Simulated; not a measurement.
# AgPtLiSn, a composed functional: a self-consistent calculation at fixed positions

Program: an electronic-structure code (development build), plane waves with its own PAW datasets. The cell is a known structure type with other elements put in, then strained and with its atoms displaced. It was generated, and needn't be a real material.

## Input

Lengths are in Å, energies in eV and positions fractional. Keys for the starting density, mixing and convergence are left out.

```yaml
crystal:
  lattice:
    - [0.057513, 3.193346, 3.367111]
    - [3.269932, 0.1008, 3.323824]
    - [3.339931, 3.220058, 0.030801]
  atoms:
    - { symbol: Ag, position: [0.477812, 0.402567, 0.577208] }
    - { symbol: Pt, position: [0.298331, 0.237565, 0.240439] }
    - { symbol: Li, position: [0.70281, 0.766816, 0.673326] }
    - { symbol: Sn, position: [0.070193, 0.909867, 0.937069] }
kpoints:
  mp_grid: { grid: [5, 5, 5], shift: [0.0, 0.0, 0.0] }
magnetization:
  spin_polarized: false
scf:
  occupations: { method: tetrahedron }
  lower_state_search: "off"
hamiltonian:
  pseudopotentials: { kind: paw }
  xc:
    exchange: { pbe: { weight: 1.0, kappa: 1.132, mu: 0.1551 } }
    correlation: pbesol
basis:
  ecutwfc: 420
```

## Result

- Free energy: -26175.9658 eV per cell, -6543.9915 eV per atom (its zero depends on the PAW datasets)
- Valence electrons: 54
- k-points at the start of the run: 63
- Spin: not polarised

Electrons near each atom are the smooth valence density's integral over a sphere (radii in Å: Ag 1.40, Pt 1.40, Li 1.40, Sn 1.40). The spheres may overlap, only waves up to 11 Å⁻¹ are summed, and the values aren't ionic charges.

| Atom | Electrons |
|---|---|
| Ag 1 | 18.25 |
| Pt 2 | 17.14 |
| Li 3 | 3.07 |
| Sn 4 | 12.42 |

Long-wave Fourier components of the smooth valence density, as its integral over the cell times exp(-iG·r), in electrons:

| h k l | d, Å | Re | Im |
|---|---|---|---|
| 1 1 1 | 3.829 | -2.12 | 12.3 |
| 0 0 1 | 3.780 | -4.15 | -0.65 |
| 1 0 0 | 3.736 | -10.1 | -16.4 |
| 0 1 0 | 3.670 | -2.50 | -13.8 |
| 1 1 0 | 3.329 | 5.13 | 12.7 |
| 0 1 1 | 3.274 | 4.84 | 6.56 |
| 1 0 1 | 3.154 | 8.40 | -3.46 |
| 1 0 -1 | 2.340 | 21.5 | -1.94 |
| 1 2 1 | 2.329 | 18.7 | 13.4 |
| 1 1 2 | 2.318 | 22.2 | 3.41 |
| 2 1 1 | 2.316 | 23.4 | 2.12 |
| 0 1 -1 | 2.264 | 19.4 | 8.93 |
| 1 -1 0 | 2.228 | 20.1 | -11.6 |
| 2 2 1 | 2.013 | -3.82 | -8.92 |

This state isn't known to be the ground state.
